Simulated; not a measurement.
# Nb5Se8Tl, PBE: a self-consistent calculation at fixed positions

Program: an electronic-structure code (development build), plane waves with its own PAW datasets. The cell is disordered. It was generated, and needn't be a real material.

## Input

Lengths are in Å, energies in eV and positions fractional. Keys for the starting density, mixing and convergence are left out.

```yaml
crystal:
  lattice:
    - [7.89762, 1.030732, -0.710329]
    - [0.3726, 6.887794, -0.541582]
    - [-0.882728, -1.227527, 6.222562]
  atoms:
    - { symbol: Nb, position: [0.395992, 0.396074, 0.161108] }
    - { symbol: Nb, position: [0.056911, 0.368811, 0.312119] }
    - { symbol: Nb, position: [0.405052, 0.495763, 0.710686] }
    - { symbol: Nb, position: [0.716011, 0.624479, 0.443926] }
    - { symbol: Se, position: [0.055461, 0.726577, 0.681058] }
    - { symbol: Se, position: [0.594156, 0.109772, 0.805334] }
    - { symbol: Se, position: [0.029571, 0.856377, 0.322395] }
    - { symbol: Se, position: [0.252364, 0.149615, 0.722818] }
    - { symbol: Nb, position: [0.252358, 0.955958, 0.074467] }
    - { symbol: Se, position: [0.366576, 0.806065, 0.473911] }
    - { symbol: Se, position: [0.754879, 0.816473, 0.997354] }
    - { symbol: Se, position: [0.769722, 0.423055, 0.937404] }
    - { symbol: Se, position: [0.915604, 0.163202, 0.627295] }
    - { symbol: Tl, position: [0.607242, 0.04788, 0.357967] }
kpoints:
  mp_grid: { grid: [3, 3, 3], shift: [0.5, 0.0, 0.0] }
magnetization:
  spin_polarized: false
scf:
  occupations: { method: fermi_dirac }
  lower_state_search: "off"
hamiltonian:
  pseudopotentials: { kind: paw }
  xc: pbe
basis:
  ecutwfc: 420
```

## Result

- Free energy: -77949.2136 eV per cell, -5567.8010 eV per atom (its zero depends on the PAW datasets)
- Energy extrapolated to zero smearing: -77948.9503 eV per cell
- Valence electrons: 206
- k-points at the start of the run: 14
- Spin: not polarised

Electrons near each atom are the smooth valence density's integral over a sphere (radii in Å: Nb 1.40, Se 1.40, Tl 1.40). The spheres may overlap, only waves up to 11 Å⁻¹ are summed, and the values aren't ionic charges.

| Atom | Electrons |
|---|---|
| Nb 1 | 10.98 |
| Nb 2 | 10.93 |
| Nb 3 | 10.96 |
| Nb 4 | 10.96 |
| Se 5 | 14.97 |
| Se 6 | 15.03 |
| Se 7 | 14.97 |
| Se 8 | 15.03 |
| Nb 9 | 10.96 |
| Se 10 | 15.07 |
| Se 11 | 14.94 |
| Se 12 | 14.94 |
| Se 13 | 14.97 |
| Tl 14 | 11.40 |

Long-wave Fourier components of the smooth valence density, as its integral over the cell times exp(-iG·r), in electrons:

| h k l | d, Å | Re | Im |
|---|---|---|---|
| 1 0 0 | 7.683 | 1.63 | 1.08 |
| 0 1 0 | 6.598 | 18.2 | 4.90 |
| 0 0 1 | 6.025 | -14.7 | 15.5 |
| 1 1 0 | 5.360 | 2.17 | 3.64 |
| 1 0 -1 | 5.304 | -8.35 | 20.5 |
| 0 1 -1 | 5.098 | -24.6 | -14.2 |
| 1 1 -1 | 4.916 | -10.5 | -0.46 |
| 1 -1 0 | 4.713 | 0.12 | -17.3 |
| 1 0 1 | 4.326 | -13.5 | 13.6 |
| 0 1 1 | 3.998 | 11.7 | -8.64 |
| 2 0 0 | 3.841 | -8.79 | 2.17 |
| 1 -1 1 | 3.794 | 14.6 | -21.9 |
| 1 -1 -1 | 3.635 | 6.20 | -10.6 |
| 2 0 -1 | 3.594 | -27.8 | 7.34 |

This state isn't known to be the ground state.
